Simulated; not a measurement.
# Nb2, r2SCAN: a self-consistent calculation at fixed positions

Program: an electronic-structure code (development build), plane waves with its own PAW datasets. The cell is disordered. It was generated, and needn't be a real material.

## Input

Lengths are in Å, energies in eV and positions fractional. Keys for the starting density, mixing and convergence are left out.

```yaml
crystal:
  lattice:
    - [3.513506, -0.02826, -0.112428]
    - [-0.800851, 3.232334, 0.512641]
    - [0.497117, -0.377809, 3.373601]
  atoms:
    - { symbol: Nb, position: [0.885746, 0.616948, 0.827795] }
    - { symbol: Nb, position: [0.249573, 0.207322, 0.292029] }
kpoints:
  mp_grid: { grid: [5, 6, 5], shift: [0.0, 0.5, 0.0] }
magnetization:
  spin_polarized: false
scf:
  occupations: { method: fermi_dirac }
  lower_state_search: "off"
hamiltonian:
  pseudopotentials: { kind: paw }
  xc: r2scan
basis:
  ecutwfc: 500
```

## Result

- Free energy: -9126.0749 eV per cell, -4563.0374 eV per atom (its zero depends on the PAW datasets)
- Energy extrapolated to zero smearing: -9126.0388 eV per cell
- Valence electrons: 26
- k-points at the start of the run: 75
- Spin: not polarised

Electrons near each atom are the smooth valence density's integral over a sphere (radii in Å: Nb 1.40). The spheres may overlap, only waves up to 11 Å⁻¹ are summed, and the values aren't ionic charges.

| Atom | Electrons |
|---|---|
| Nb 1 | 11.53 |
| Nb 2 | 11.53 |

Long-wave Fourier components of the smooth valence density, as its integral over the cell times exp(-iG·r), in electrons:

| h k l | d, Å | Re | Im |
|---|---|---|---|
| 0 0 1 | 3.406 | 1.63 | -0.65 |
| 1 0 0 | 3.379 | 5.86 | -2.65 |
| 0 1 0 | 3.260 | -3.55 | -2.19 |
| 1 -1 0 | 2.714 | 5.08 | -7.53 |
| 1 0 1 | 2.558 | -6.60 | 6.82 |
| 0 1 1 | 2.403 | -9.80 | -1.74 |
| 0 1 -1 | 2.310 | 5.19 | 6.93 |
| 1 0 -1 | 2.266 | 8.68 | -0.42 |
| 1 -1 1 | 2.192 | 1.38 | -6.24 |
| 1 1 0 | 2.096 | -7.92 | -1.01 |
| 1 -1 -1 | 2.059 | -3.59 | 2.46 |
| 1 1 1 | 1.871 | -1.54 | 0.39 |
| 1 1 -1 | 1.710 | 0.17 | 0.09 |
| 0 0 2 | 1.703 | -3.60 | 3.38 |

This state isn't known to be the ground state.
